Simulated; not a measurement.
# CrP, r2SCAN +U: a self-consistent calculation at fixed positions

Program: an electronic-structure code (development build), plane waves with its own PAW datasets. The cell is a known structure type with other elements put in, at an estimated volume. It was generated, and needn't be a real material.

## Input

Lengths are in Å, energies in eV and positions fractional. Keys for the starting density, mixing and convergence are left out.

```yaml
crystal:
  lattice:
    - [0.0, 2.54120176, 2.54120176]
    - [2.54120176, 0.0, 2.54120176]
    - [2.54120176, 2.54120176, 0.0]
  atoms:
    - { symbol: Cr, position: [0.0, 0.0, 0.0], spin: 3.0 }
    - { symbol: P, position: [0.5, 0.5, 0.5] }
kpoints:
  mp_grid: { grid: [6, 6, 6], shift: [0.0, 0.0, 0.0] }
magnetization:
  spin_polarized: true
scf:
  occupations: { method: fermi_dirac }
hamiltonian:
  pseudopotentials: { kind: paw }
  xc: r2scan
  hubbard:
    projectors: all-electron-ortho-atomic
    sites: [{ species: Cr, l: d, u_eff: 5.99 }]
basis:
  ecutwfc: 500
```

## Result

- Free energy: -4139.6918 eV per cell, -2069.8459 eV per atom (its zero depends on the PAW datasets)
- Energy extrapolated to zero smearing: -4139.6769 eV per cell
- Valence electrons: 19
- k-points at the start of the run: 16
- Spin: collinear
- Total spin moment of the cell: about 3.2 μB

Electrons near each atom are the smooth valence density's integral over a sphere (radii in Å: Cr 1.40, P 1.39). The spheres may overlap, only waves up to 11 Å⁻¹ are summed, and the values aren't ionic charges. The spin moments are the program's own, from other spheres that don't overlap.

| Atom | Electrons | Spin moment, μB |
|---|---|---|
| Cr 1 | 13.21 | 3.61 |
| P 2 | 4.64 | -0.57 |

Eigenvalues of the Hubbard occupation matrices (spin up; spin down):

- Cr 1 3d: 0.75 0.75 0.98 0.98 0.98; 0.04 0.04 0.04 0.14 0.14

Long-wave Fourier components of the smooth valence density, as the integral over the cell of the density times exp(-iG·r), in electrons:

| h k l | d, Å | Re | Im |
|---|---|---|---|
| 0 0 1 | 2.934 | 7.55 | 0.00 |
| 0 1 0 | 2.934 | 7.55 | 0.00 |
| 1 0 0 | 2.934 | 7.55 | 0.00 |
| 1 1 1 | 2.934 | 7.55 | 0.00 |
| 0 1 1 | 2.541 | 9.47 | 0.00 |
| 1 0 1 | 2.541 | 9.47 | 0.00 |
| 1 1 0 | 2.541 | 9.47 | 0.00 |
| 1 2 1 | 1.797 | 5.97 | 0.00 |
| 2 1 1 | 1.797 | 5.97 | 0.00 |
| 0 1 -1 | 1.797 | 5.97 | 0.00 |
| 1 0 -1 | 1.797 | 5.97 | 0.00 |
| 1 1 2 | 1.797 | 5.97 | 0.00 |
| 1 -1 0 | 1.797 | 5.97 | 0.00 |
| 0 1 2 | 1.532 | 4.91 | 0.00 |

This state isn't known to be the ground state.
